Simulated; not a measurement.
# H4K2N2, PBE: a self-consistent calculation at fixed positions

Program: an electronic-structure code (development build), plane waves with its own PAW datasets. The cell matches entry 1537494 of the Crystallography Open Database, at 1.011 times its volume per atom.

## Input

Lengths are in Å, energies in eV and positions fractional. Keys for the starting density, mixing and convergence are left out.

```yaml
crystal:
  lattice:
    - [4.602129, 0.0, 0.0]
    - [0.0, 3.917731, 0.0]
    - [-0.631082, 0.0, 6.212914]
  atoms:
    - { symbol: H, position: [0.29, 0.04, 0.88] }
    - { symbol: H, position: [0.71, 0.54, 0.12] }
    - { symbol: H, position: [0.71, 0.96, 0.12] }
    - { symbol: H, position: [0.29, 0.46, 0.88] }
    - { symbol: K, position: [0.228, 0.25, 0.295] }
    - { symbol: K, position: [0.772, 0.75, 0.705] }
    - { symbol: "N", position: [0.289, 0.25, 0.778] }
    - { symbol: "N", position: [0.711, 0.75, 0.222] }
kpoints:
  mp_grid: { grid: [4, 5, 3], shift: [0.5, 0.5, 0.5] }
magnetization:
  spin_polarized: false
scf:
  occupations: { method: fermi_dirac }
  lower_state_search: "off"
hamiltonian:
  pseudopotentials: { kind: paw }
  xc: pbe
basis:
  ecutwfc: 420
```

## Result

- Free energy: -3909.6982 eV per cell, -488.7123 eV per atom (its zero depends on the PAW datasets)
- Energy extrapolated to zero smearing: -3909.6982 eV per cell
- Valence electrons: 32
- k-points at the start of the run: 18
- Spin: not polarised

Electrons near each atom are the smooth valence density's integral over a sphere (radii in Å: H 0.66, K 1.40, N 1.02). The spheres may overlap, only waves up to 11 Å⁻¹ are summed, and the values aren't ionic charges.

| Atom | Electrons |
|---|---|
| H 1 | 0.94 |
| H 2 | 0.94 |
| H 3 | 0.94 |
| H 4 | 0.94 |
| K 5 | 7.83 |
| K 6 | 7.83 |
| N 7 | 5.14 |
| N 8 | 5.14 |

Long-wave Fourier components of the smooth valence density, as its integral over the cell times exp(-iG·r), in electrons:

| h k l | d, Å | Re | Im |
|---|---|---|---|
| 0 0 1 | 6.213 | -0.10 | 0.00 |
| 1 0 0 | 4.579 | -1.06 | 0.00 |
| 1 0 -1 | 3.878 | 0.54 | 0.00 |
| 1 0 1 | 3.520 | -2.98 | 0.00 |
| 0 1 1 | 3.314 | -2.33 | 0.00 |
| 0 1 -1 | 3.314 | 2.33 | 0.00 |
| 0 0 2 | 3.107 | -15.6 | 0.00 |
| 1 1 0 | 2.977 | -17.5 | 0.00 |
| 1 -1 0 | 2.977 | 17.5 | 0.00 |
| 1 1 -1 | 2.756 | 4.03 | 0.00 |
| 1 -1 -1 | 2.756 | -4.03 | 0.00 |
| 1 0 -2 | 2.700 | -8.55 | 0.00 |
| 1 1 1 | 2.618 | -1.65 | 0.00 |
| 1 -1 1 | 2.618 | 1.65 | 0.00 |

This state isn't known to be the ground state.
